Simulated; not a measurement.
# S2LuRb, PBE: a self-consistent calculation at fixed positions

Program: an electronic-structure code (development build), plane waves with its own PAW datasets. The cell is a known structure type with other elements put in, then strained and with its atoms displaced. It was generated, and needn't be a real material.

## Input

Lengths are in Å, energies in eV and positions fractional. Keys for the starting density, mixing and convergence are left out.

```yaml
crystal:
  lattice:
    - [3.942826, 0.023657, -0.052025]
    - [-1.950926, 3.378373, 0.015665]
    - [-0.112826, -2.282906, 7.56806]
  atoms:
    - { symbol: S, position: [0.276619, 0.487269, 0.71192] }
    - { symbol: S, position: [0.788206, 0.546155, 0.294956] }
    - { symbol: Lu, position: [0.546207, 0.152905, 0.486105] }
    - { symbol: Rb, position: [0.959985, 0.020083, 0.022574] }
kpoints:
  mp_grid: { grid: [5, 6, 3], shift: [0.5, 0.5, 0.0] }
magnetization:
  spin_polarized: false
scf:
  occupations: { method: fermi_dirac }
  lower_state_search: "off"
hamiltonian:
  pseudopotentials: { kind: paw }
  xc: pbe
basis:
  ecutwfc: 420
```

## Result

- Free energy: -19810.0326 eV per cell, -4952.5082 eV per atom (its zero depends on the PAW datasets)
- Energy extrapolated to zero smearing: -19810.0326 eV per cell
- Valence electrons: 46
- k-points at the start of the run: 45
- Spin: not polarised

Electrons near each atom are the smooth valence density's integral over a sphere (radii in Å: S 1.32, Lu 1.40, Rb 1.40). The spheres may overlap, only waves up to 11 Å⁻¹ are summed, and the values aren't ionic charges.

| Atom | Electrons |
|---|---|
| S 1 | 5.37 |
| S 2 | 5.55 |
| Lu 3 | 23.00 |
| Rb 4 | 7.53 |

Long-wave Fourier components of the smooth valence density, as its integral over the cell times exp(-iG·r), in electrons:

| h k l | d, Å | Re | Im |
|---|---|---|---|
| 0 0 1 | 7.559 | -18.2 | -2.98 |
| 0 0 2 | 3.780 | 17.6 | 2.12 |
| 1 0 0 | 3.374 | -12.6 | 6.41 |
| 1 -1 0 | 3.362 | -8.86 | -9.72 |
| 0 1 -1 | 3.356 | -3.77 | 15.8 |
| 1 0 -1 | 3.303 | 15.1 | -3.76 |
| 0 1 0 | 3.243 | 8.83 | -14.7 |
| 1 -1 1 | 3.231 | 11.4 | 14.1 |
| 1 -1 -1 | 2.935 | 22.5 | 11.0 |
| 0 1 -2 | 2.917 | 15.9 | -14.9 |
| 1 0 1 | 2.899 | 25.3 | -4.05 |
| 1 0 -2 | 2.768 | -9.20 | 8.87 |
| 0 1 1 | 2.708 | -4.99 | 11.3 |
| 1 -1 2 | 2.690 | -5.49 | -12.0 |

This state isn't known to be the ground state.
